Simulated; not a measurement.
# TaCuN2, a composed functional: a self-consistent calculation at fixed positions

Program: an electronic-structure code (development build), plane waves with its own PAW datasets. The cell is strained, with displaced atoms. It was generated, and needn't be a real material.

## Input

Lengths are in Å, energies in eV and positions fractional. Keys for the starting density, mixing and convergence are left out.

```yaml
crystal:
  lattice:
    - [3.056219, -0.027791, -0.001517]
    - [-1.552177, 2.678081, -0.000191]
    - [0.013234, -1.778151, 5.712867]
  atoms:
    - { symbol: Ta, position: [0.536293, 0.032058, 0.513558] }
    - { symbol: Cu, position: [0.99926, 0.007408, 0.985054], spin: 1.0 }
    - { symbol: "N", position: [0.075144, 0.158955, 0.334107] }
    - { symbol: "N", position: [0.870553, 0.74985, 0.660377] }
kpoints:
  mp_grid: { grid: [4, 4, 2], shift: [0, 0, 0] }
magnetization:
  spin_polarized: true
scf:
  occupations: { method: gaussian, width: 0.1268 }
hamiltonian:
  pseudopotentials: { kind: paw }
  xc:
    exchange: pbe
    correlation: pbe
    exx: { coeff: 0.317, omega: 0.248 }
basis:
  ecutwfc: 420
```

## Result

The hybrid ran on the mesh above. Its free energy and density were then corrected to a 7×7×3 mesh, by adding the change that a PBE run showed between the two meshes.

- Free energy: -17326.0251 eV per cell, -4331.5063 eV per atom (its zero depends on the PAW datasets)
- Valence electrons: 42
- k-points at the start of the run: 20
- Spin: collinear, with every site's spin moment under 0.01 μB

Electrons near each atom are the smooth valence density's integral over a sphere (radii in Å: Ta 1.40, Cu 1.40, N 1.02). The spheres may overlap, only waves up to 11 Å⁻¹ are summed, and the values aren't ionic charges.

| Atom | Electrons |
|---|---|
| Ta 1 | 12.37 |
| Cu 2 | 18.78 |
| N 3 | 5.22 |
| N 4 | 5.43 |

Long-wave Fourier components of the smooth valence density, as its integral over the cell times exp(-iG·r), in electrons:

| h k l | d, Å | Re | Im |
|---|---|---|---|
| 0 0 1 | 5.712 | 2.30 | 2.39 |
| 0 0 2 | 2.856 | 17.0 | 1.53 |
| 1 -1 0 | 2.640 | 13.2 | 0.24 |
| 0 1 -1 | 2.632 | 12.2 | -0.12 |
| 1 0 0 | 2.599 | 13.3 | 2.18 |
| 1 -1 1 | 2.550 | 19.1 | 1.34 |
| 0 1 0 | 2.543 | 20.1 | -1.16 |
| 1 0 -1 | 2.515 | 18.9 | -1.88 |
| 1 -1 -1 | 2.268 | 12.1 | 0.33 |
| 0 1 -2 | 2.263 | 11.6 | -4.38 |
| 1 0 1 | 2.240 | 11.8 | -0.99 |
| 1 -1 2 | 2.107 | 3.59 | 3.95 |
| 0 1 1 | 2.103 | 3.91 | 0.28 |
| 1 0 -2 | 2.088 | 3.80 | -2.55 |

This state isn't known to be the ground state.
